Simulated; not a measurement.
# Ti2O2S2, PBE with spin-orbit coupling: a self-consistent calculation at fixed positions

Program: an electronic-structure code (development build), plane waves with its own PAW datasets. The cell is a known structure type with other elements put in, then strained and with its atoms displaced. It was generated, and needn't be a real material.

## Input

Lengths are in Å, energies in eV and positions fractional. Keys for the starting density, mixing and convergence are left out.

```yaml
crystal:
  lattice:
    - [3.692013, -0.053857, -0.0063]
    - [-0.04959, 3.363195, -0.046453]
    - [-0.014189, -0.113622, 7.90848]
  atoms:
    - { symbol: Ti, position: [0.244726, 0.754334, 0.109922], spin: 1, spin_axis: [-0.00179, -0.01437, 0.9999] }
    - { symbol: Ti, position: [0.754503, 0.263868, 0.895749], spin: 1, spin_axis: [-0.00179, -0.01437, 0.9999] }
    - { symbol: O, position: [0.267214, 0.25708, 0.95465] }
    - { symbol: O, position: [0.747646, 0.758729, 0.059977] }
    - { symbol: S, position: [0.221339, 0.247492, 0.329122] }
    - { symbol: S, position: [0.753059, 0.750683, 0.671377] }
kpoints:
  mp_grid: { grid: [5, 5, 3], shift: [0.5, 0.0, 0.5] }
magnetization:
  noncollinear: true
  spin_orbit: true
scf:
  occupations: { method: fermi_dirac }
hamiltonian:
  pseudopotentials: { kind: paw_fr }
  xc: pbe
basis:
  ecutwfc: 420
```

## Result

- Free energy: -7945.0357 eV per cell, -1324.1726 eV per atom (its zero depends on the PAW datasets)
- Energy extrapolated to zero smearing: -7945.0289 eV per cell
- Valence electrons: 48
- k-points at the start of the run: 75
- Spin: spinor wavefunctions, with every site's spin moment under 0.01 μB

Electrons near each atom are the smooth valence density's integral over a sphere (radii in Å: Ti 1.40, O 0.95, S 1.32). The spheres may overlap, only waves up to 11 Å⁻¹ are summed, and the values aren't ionic charges.

| Atom | Electrons |
|---|---|
| Ti 1 | 11.74 |
| Ti 2 | 11.60 |
| O 3 | 5.84 |
| O 4 | 5.83 |
| S 5 | 5.22 |
| S 6 | 5.19 |

Long-wave Fourier components of the smooth valence density, as its integral over the cell times exp(-iG·r), in electrons:

| h k l | d, Å | Re | Im |
|---|---|---|---|
| 0 0 1 | 7.906 | 22.7 | -0.80 |
| 0 0 2 | 3.953 | 7.47 | -0.85 |
| 1 0 0 | 3.691 | 0.59 | 0.08 |
| 0 1 0 | 3.361 | -0.34 | 0.02 |
| 1 0 -1 | 3.350 | 11.6 | 0.65 |
| 1 0 1 | 3.339 | -12.5 | -0.54 |
| 0 1 -1 | 3.125 | -7.56 | 0.45 |
| 0 1 1 | 3.062 | 6.86 | -0.96 |
| 1 0 -2 | 2.703 | 3.89 | -0.04 |
| 1 0 2 | 2.692 | -5.06 | 0.00 |
| 0 0 3 | 2.635 | 2.70 | -0.34 |
| 0 1 -2 | 2.597 | -20.6 | 0.04 |
| 0 1 2 | 2.526 | 19.6 | -1.80 |
| 1 -1 0 | 2.522 | -0.90 | -0.47 |

This state isn't known to be the ground state.
